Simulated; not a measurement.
# Ni2Cl4, PBE with spin-orbit coupling: a self-consistent calculation at fixed positions

Program: an electronic-structure code (development build), plane waves with its own PAW datasets. The cell is a known structure type with other elements put in, at an estimated volume. It was generated, and needn't be a real material.

## Input

Lengths are in Å, energies in eV and positions fractional. Keys for the starting density, mixing and convergence are left out.

```yaml
crystal:
  lattice:
    - [1.81848433, 3.14970869, 0.0]
    - [5.45545096, -3.14970869, 0.0]
    - [0.0, 0.0, 4.98364165]
  atoms:
    - { symbol: Ni, position: [0.0, 0.0, 0.0], spin: 2, spin_axis: [0.5, 0.86603, 0.0] }
    - { symbol: Ni, position: [0.5, 0.5, 0.0], spin: 2, spin_axis: [0.5, 0.86603, 0.0] }
    - { symbol: Cl, position: [0.0, 0.33333, 0.25] }
    - { symbol: Cl, position: [0.5, 0.83333, 0.25] }
    - { symbol: Cl, position: [0.0, 0.66667, 0.75] }
    - { symbol: Cl, position: [0.5, 0.16667, 0.75] }
kpoints:
  mp_grid: { grid: [5, 3, 4], shift: [0.5, 0.0, 0.5] }
magnetization:
  noncollinear: true
  spin_orbit: true
scf:
  occupations: { method: fermi_dirac }
hamiltonian:
  pseudopotentials: { kind: paw_fr }
  xc: pbe
basis:
  ecutwfc: 420
```

## Result

- Free energy: -16001.4267 eV per cell, -2666.9045 eV per atom (its zero depends on the PAW datasets)
- Energy extrapolated to zero smearing: -16001.4246 eV per cell
- Valence electrons: 64
- k-points at the start of the run: 30
- Spin: spinor wavefunctions
- Total spin moment of the cell: about (2.0, 3.5, 0.0) μB

Electrons near each atom are the smooth valence density's integral over a sphere (radii in Å: Ni 1.38, Cl 1.28). The spheres may overlap, only waves up to 11 Å⁻¹ are summed, and the values aren't ionic charges. The spin moments are the program's own, under a smooth weight round each atom that overlaps its neighbours', so an atom can show some of a neighbour's spin and they needn't add up to the total.

| Atom | Electrons | Spin moment (x, y, z), μB |
|---|---|---|
| Ni 1 | 17.23 | 0.72, 1.25, 0.00 |
| Ni 2 | 17.23 | 0.72, 1.25, 0.00 |
| Cl 3 | 6.23 | 0.11, 0.19, 0.00 |
| Cl 4 | 6.23 | 0.11, 0.19, 0.00 |
| Cl 5 | 6.23 | 0.11, 0.19, 0.00 |
| Cl 6 | 6.23 | 0.11, 0.19, 0.00 |

Long-wave Fourier components of the smooth valence density, as the integral over the cell of the density times exp(-iG·r), in electrons:

| h k l | d, Å | Re | Im |
|---|---|---|---|
| 0 0 1 | 4.984 | 31.8 | 0.00 |
| 1 -1 0 | 3.150 | 20.1 | 0.00 |
| 1 1 0 | 3.150 | 20.1 | 0.00 |
| 0 2 0 | 3.150 | 20.1 | 0.00 |
| 1 -1 1 | 2.663 | 35.3 | 0.00 |
| 1 -1 -1 | 2.663 | 15.4 | 0.00 |
| 1 1 1 | 2.663 | 15.4 | 0.00 |
| 1 1 -1 | 2.663 | 35.3 | 0.00 |
| 0 2 1 | 2.663 | 35.3 | 0.00 |
| 0 2 -1 | 2.663 | 15.4 | 0.00 |
| 0 0 2 | 2.492 | 14.4 | 0.00 |
| 1 -1 2 | 1.954 | 23.2 | 0.00 |
| 1 -1 -2 | 1.954 | 23.0 | 0.00 |
| 1 1 2 | 1.954 | 23.0 | 0.00 |

This state isn't known to be the ground state.
